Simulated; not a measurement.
# PbMo2Cl6Br, r2SCAN: a self-consistent calculation at fixed positions

Program: an electronic-structure code (development build), plane waves with its own PAW datasets. The cell is a crystal's, with a point defect. It was generated, and needn't be a real material.

## Input

Lengths are in Å, energies in eV and positions fractional. Keys for the starting density, mixing and convergence are left out.

```yaml
crystal:
  lattice:
    - [0.121328, 5.007587, 5.059596]
    - [5.319676, -0.023384, 5.204308]
    - [5.285751, 5.118372, 0.010542]
  atoms:
    - { symbol: Pb, position: [0.990283, 0.023266, 0.988094] }
    - { symbol: Mo, position: [0.237803, 0.25884, 0.255487] }
    - { symbol: Mo, position: [0.741836, 0.766722, 0.758856] }
    - { symbol: Cl, position: [0.767382, 0.240278, 0.240457] }
    - { symbol: Cl, position: [0.233751, 0.778123, 0.240963] }
    - { symbol: Cl, position: [0.247389, 0.769525, 0.761719] }
    - { symbol: Cl, position: [0.76462, 0.256297, 0.730732] }
    - { symbol: Cl, position: [0.216924, 0.254329, 0.75393] }
    - { symbol: Cl, position: [0.749467, 0.769994, 0.233938] }
    - { symbol: Br, position: [0.532525, 0.468681, 0.526747] }
kpoints:
  mp_grid: { grid: [3, 3, 3], shift: [0.0, 0.5, 0.5] }
magnetization:
  spin_polarized: false
scf:
  occupations: { method: fermi_dirac }
  lower_state_search: "off"
hamiltonian:
  pseudopotentials: { kind: paw }
  xc: r2scan
basis:
  ecutwfc: 500
```

## Result

- Free energy: -31138.1233 eV per cell, -3113.8123 eV per atom (its zero depends on the PAW datasets)
- Energy extrapolated to zero smearing: -31137.8032 eV per cell
- Valence electrons: 91
- k-points at the start of the run: 14
- Spin: not polarised

Electrons near each atom are the smooth valence density's integral over a sphere (radii in Å: Pb 1.40, Mo 1.40, Cl 1.28, Br 1.40). The spheres may overlap, only waves up to 11 Å⁻¹ are summed, and the values aren't ionic charges.

| Atom | Electrons |
|---|---|
| Pb 1 | 12.26 |
| Mo 2 | 12.01 |
| Mo 3 | 12.01 |
| Cl 4 | 6.24 |
| Cl 5 | 6.20 |
| Cl 6 | 6.21 |
| Cl 7 | 6.34 |
| Cl 8 | 6.29 |
| Cl 9 | 6.21 |
| Br 10 | 6.23 |

Long-wave Fourier components of the smooth valence density, as its integral over the cell times exp(-iG·r), in electrons:

| h k l | d, Å | Re | Im |
|---|---|---|---|
| 0 1 0 | 6.020 | 9.00 | -2.87 |
| 1 1 1 | 5.980 | 7.04 | 0.86 |
| 0 0 1 | 5.969 | 7.39 | 1.69 |
| 1 0 0 | 5.798 | 9.33 | 1.86 |
| 0 1 1 | 5.240 | 5.46 | 1.90 |
| 1 1 0 | 5.124 | 5.16 | -2.93 |
| 1 0 1 | 5.073 | 4.74 | -0.81 |
| 1 2 1 | 3.720 | 22.0 | -3.87 |
| 1 1 2 | 3.677 | 21.8 | -1.55 |
| 0 1 -1 | 3.654 | 21.8 | 1.30 |
| 1 -1 0 | 3.613 | 21.2 | 3.72 |
| 1 0 -1 | 3.609 | 21.6 | 0.79 |
| 2 1 1 | 3.558 | 21.4 | -3.33 |
| 1 2 2 | 3.178 | 3.98 | -0.20 |

This state isn't known to be the ground state.
